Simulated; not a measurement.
# Ca2Ni2Ge2H2, r2SCAN: a self-consistent calculation at fixed positions

Program: an electronic-structure code (development build), plane waves with its own PAW datasets. The cell matches entry 4118243 of the Crystallography Open Database, at 1.015 times its volume per atom.

## Input

Lengths are in Å, energies in eV and positions fractional. Keys for the starting density, mixing and convergence are left out.

```yaml
crystal:
  lattice:
    - [4.018823, 0.0, 0.0]
    - [0.0, 4.018823, 0.0]
    - [0.0, 0.0, 7.797149]
  atoms:
    - { symbol: Ca, position: [0.25, 0.25, 0.15473] }
    - { symbol: Ca, position: [0.75, 0.75, 0.84527] }
    - { symbol: Ni, position: [0.75, 0.25, 0.5] }
    - { symbol: Ni, position: [0.25, 0.75, 0.5] }
    - { symbol: Ge, position: [0.25, 0.25, 0.65441] }
    - { symbol: Ge, position: [0.75, 0.75, 0.34559] }
    - { symbol: H, position: [0.75, 0.25, 0.0] }
    - { symbol: H, position: [0.25, 0.75, 0.0] }
kpoints:
  mp_grid: { grid: [5, 5, 3], shift: [0.0, 0.0, 0.0] }
magnetization:
  spin_polarized: false
scf:
  occupations: { method: fermi_dirac }
  lower_state_search: "off"
hamiltonian:
  pseudopotentials: { kind: paw }
  xc: r2scan
basis:
  ecutwfc: 500
```

## Result

- Free energy: -23976.1910 eV per cell, -2997.0239 eV per atom (its zero depends on the PAW datasets)
- Energy extrapolated to zero smearing: -23976.1369 eV per cell
- Valence electrons: 86
- k-points at the start of the run: 12
- Spin: not polarised

Electrons near each atom are the smooth valence density's integral over a sphere (radii in Å: Ca 1.40, Ni 1.38, Ge 1.40, H 0.66). The spheres may overlap, only waves up to 11 Å⁻¹ are summed, and the values aren't ionic charges.

| Atom | Electrons |
|---|---|
| Ca 1 | 8.37 |
| Ca 2 | 8.37 |
| Ni 3 | 17.79 |
| Ni 4 | 17.79 |
| Ge 5 | 13.19 |
| Ge 6 | 13.19 |
| H 7 | 0.67 |
| H 8 | 0.67 |

Long-wave Fourier components of the smooth valence density, as its integral over the cell times exp(-iG·r), in electrons:

| h k l | d, Å | Re | Im |
|---|---|---|---|
| 0 0 1 | 7.797 | -37.2 | 0.00 |
| 0 0 2 | 3.899 | 19.1 | 0.00 |
| 0 1 1 | 3.572 | 6.99 | 0.00 |
| 0 1 -1 | 3.572 | -6.99 | 0.00 |
| 1 0 1 | 3.572 | 6.99 | 0.00 |
| 1 0 -1 | 3.572 | -6.99 | 0.00 |
| 1 1 0 | 2.842 | -1.34 | 0.00 |
| 1 -1 0 | 2.842 | 1.34 | 0.00 |
| 0 1 2 | 2.798 | -27.1 | 0.00 |
| 0 1 -2 | 2.798 | 27.1 | 0.00 |
| 1 0 2 | 2.798 | -27.1 | 0.00 |
| 1 0 -2 | 2.798 | 27.1 | 0.00 |
| 1 1 1 | 2.670 | -19.7 | 0.00 |
| 1 1 -1 | 2.670 | -19.7 | 0.00 |

This state isn't known to be the ground state.
